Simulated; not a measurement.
# Zr2FeMoO6, r2SCAN: a self-consistent calculation at fixed positions

Program: an electronic-structure code (development build), plane waves with its own PAW datasets. The cell is a known structure type with other elements put in, then strained and with its atoms displaced. It was generated, and needn't be a real material.

## Input

Lengths are in Å, energies in eV and positions fractional. Keys for the starting density, mixing and convergence are left out.

```yaml
crystal:
  lattice:
    - [0.093568, 3.642594, 3.651879]
    - [3.698728, -0.033425, 3.778871]
    - [3.645044, 3.715902, 0.020259]
  atoms:
    - { symbol: Zr, position: [0.251272, 0.23848, 0.250307] }
    - { symbol: Zr, position: [0.747997, 0.744947, 0.75556] }
    - { symbol: Fe, position: [0.506724, 0.493528, 0.501679] }
    - { symbol: Mo, position: [0.009195, 0.005439, 0.002406] }
    - { symbol: O, position: [0.761939, 0.247808, 0.233536] }
    - { symbol: O, position: [0.235288, 0.756401, 0.254648] }
    - { symbol: O, position: [0.247896, 0.748815, 0.750391] }
    - { symbol: O, position: [0.755504, 0.228197, 0.761809] }
    - { symbol: O, position: [0.251813, 0.237694, 0.751866] }
    - { symbol: O, position: [0.748029, 0.76778, 0.246001] }
kpoints:
  mp_grid: { grid: [4, 4, 4], shift: [0.5, 0.5, 0.5] }
magnetization:
  spin_polarized: false
scf:
  occupations: { method: fermi_dirac }
  lower_state_search: "off"
hamiltonian:
  pseudopotentials: { kind: paw }
  xc: r2scan
basis:
  ecutwfc: 500
```

## Result

- Free energy: -21254.2590 eV per cell, -2125.4259 eV per atom (its zero depends on the PAW datasets)
- Energy extrapolated to zero smearing: -21254.1733 eV per cell
- Valence electrons: 90
- k-points at the start of the run: 32
- Spin: not polarised

Electrons near each atom are the smooth valence density's integral over a sphere (radii in Å: Zr 1.40, Fe 1.40, Mo 1.40, O 0.95). The spheres may overlap, only waves up to 11 Å⁻¹ are summed, and the values aren't ionic charges.

| Atom | Electrons |
|---|---|
| Zr 1 | 9.83 |
| Zr 2 | 9.83 |
| Fe 3 | 17.49 |
| Mo 4 | 15.75 |
| O 5 | 6.00 |
| O 6 | 5.93 |
| O 7 | 5.91 |
| O 8 | 5.90 |
| O 9 | 5.95 |
| O 10 | 5.88 |

Long-wave Fourier components of the smooth valence density, as its integral over the cell times exp(-iG·r), in electrons:

| h k l | d, Å | Re | Im |
|---|---|---|---|
| 0 1 0 | 4.324 | -0.93 | -0.81 |
| 1 1 1 | 4.275 | -2.98 | -0.89 |
| 0 0 1 | 4.241 | -2.01 | 0.02 |
| 1 0 0 | 4.130 | -2.47 | 0.00 |
| 1 1 0 | 3.702 | 17.3 | -0.93 |
| 1 0 1 | 3.695 | 17.3 | -0.61 |
| 0 1 1 | 3.623 | 17.3 | -1.29 |
| 0 1 -1 | 2.654 | 19.3 | 0.18 |
| 1 2 1 | 2.643 | 19.0 | 0.74 |
| 1 1 2 | 2.602 | 18.7 | -1.34 |
| 2 1 1 | 2.578 | 18.4 | -1.65 |
| 1 -1 0 | 2.572 | 18.4 | -0.87 |
| 1 0 -1 | 2.538 | 18.1 | 0.93 |
| 1 2 0 | 2.269 | -5.05 | -0.96 |

This state isn't known to be the ground state.
